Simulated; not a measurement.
# B6RuBa2Ho, r2SCAN: a self-consistent calculation at fixed positions

Program: an electronic-structure code (development build), plane waves with its own PAW datasets. The cell is a known structure type with other elements put in, at an estimated volume. It was generated, and needn't be a real material.

## Input

Lengths are in Å, energies in eV and positions fractional. Keys for the starting density, mixing and convergence are left out.

```yaml
crystal:
  lattice:
    - [0.0, 4.124867, 4.124867]
    - [4.124867, 0.0, 4.124867]
    - [4.124867, 4.124867, 0.0]
  atoms:
    - { symbol: B, position: [0.7656, 0.2344, 0.2344] }
    - { symbol: B, position: [0.2344, 0.7656, 0.2344] }
    - { symbol: B, position: [0.2344, 0.7656, 0.7656] }
    - { symbol: B, position: [0.7656, 0.2344, 0.7656] }
    - { symbol: B, position: [0.2344, 0.2344, 0.7656] }
    - { symbol: B, position: [0.7656, 0.7656, 0.2344] }
    - { symbol: Ru, position: [0.0, 0.0, 0.0] }
    - { symbol: Ba, position: [0.25, 0.25, 0.25] }
    - { symbol: Ba, position: [0.75, 0.75, 0.75] }
    - { symbol: Ho, position: [0.5, 0.5, 0.5] }
kpoints:
  mp_grid: { grid: [4, 4, 4], shift: [0.0, 0.0, 0.0] }
magnetization:
  spin_polarized: false
scf:
  occupations: { method: fermi_dirac }
  lower_state_search: standard
hamiltonian:
  pseudopotentials: { kind: paw }
  xc: r2scan
basis:
  ecutwfc: 500
```

## Result

- Free energy: -30075.1841 eV per cell, -3007.5184 eV per atom (its zero depends on the PAW datasets)
- Energy extrapolated to zero smearing: -30074.9764 eV per cell
- Valence electrons: 75
- k-points at the start of the run: 36 (the crystal's symmetry wasn't imposed)
- Spin: not polarised

Electrons near each atom are the smooth valence density's integral over a sphere (radii in Å: B 1.15, Ru 1.40, Ba 1.40, Ho 1.40). The spheres may overlap, only waves up to 11 Å⁻¹ are summed, and the values aren't ionic charges.

| Atom | Electrons |
|---|---|
| B 1 | 2.88 |
| B 2 | 2.88 |
| B 3 | 2.88 |
| B 4 | 2.88 |
| B 5 | 2.88 |
| B 6 | 2.88 |
| Ru 7 | 16.60 |
| Ba 8 | 7.59 |
| Ba 9 | 7.59 |
| Ho 10 | 20.02 |

Long-wave Fourier components of the smooth valence density, as its integral over the cell times exp(-iG·r), in electrons:

| h k l | d, Å | Re | Im |
|---|---|---|---|
| 0 0 1 | 4.763 | -3.22 | 0.00 |
| 0 1 0 | 4.763 | -3.22 | 0.00 |
| 1 0 0 | 4.763 | -3.22 | 0.00 |
| 1 1 1 | 4.763 | -3.22 | 0.00 |
| 0 1 1 | 4.125 | 21.5 | 0.00 |
| 1 0 1 | 4.125 | 21.5 | 0.00 |
| 1 1 0 | 4.125 | 21.5 | 0.00 |
| 0 1 -1 | 2.917 | 26.7 | 0.00 |
| 1 0 -1 | 2.917 | 26.7 | 0.00 |
| 1 1 2 | 2.917 | 26.7 | 0.00 |
| 1 2 1 | 2.917 | 26.7 | 0.00 |
| 1 -1 0 | 2.917 | 26.7 | 0.00 |
| 2 1 1 | 2.917 | 26.7 | 0.00 |
| 0 1 2 | 2.487 | -3.89 | 0.00 |

This state isn't known to be the ground state.
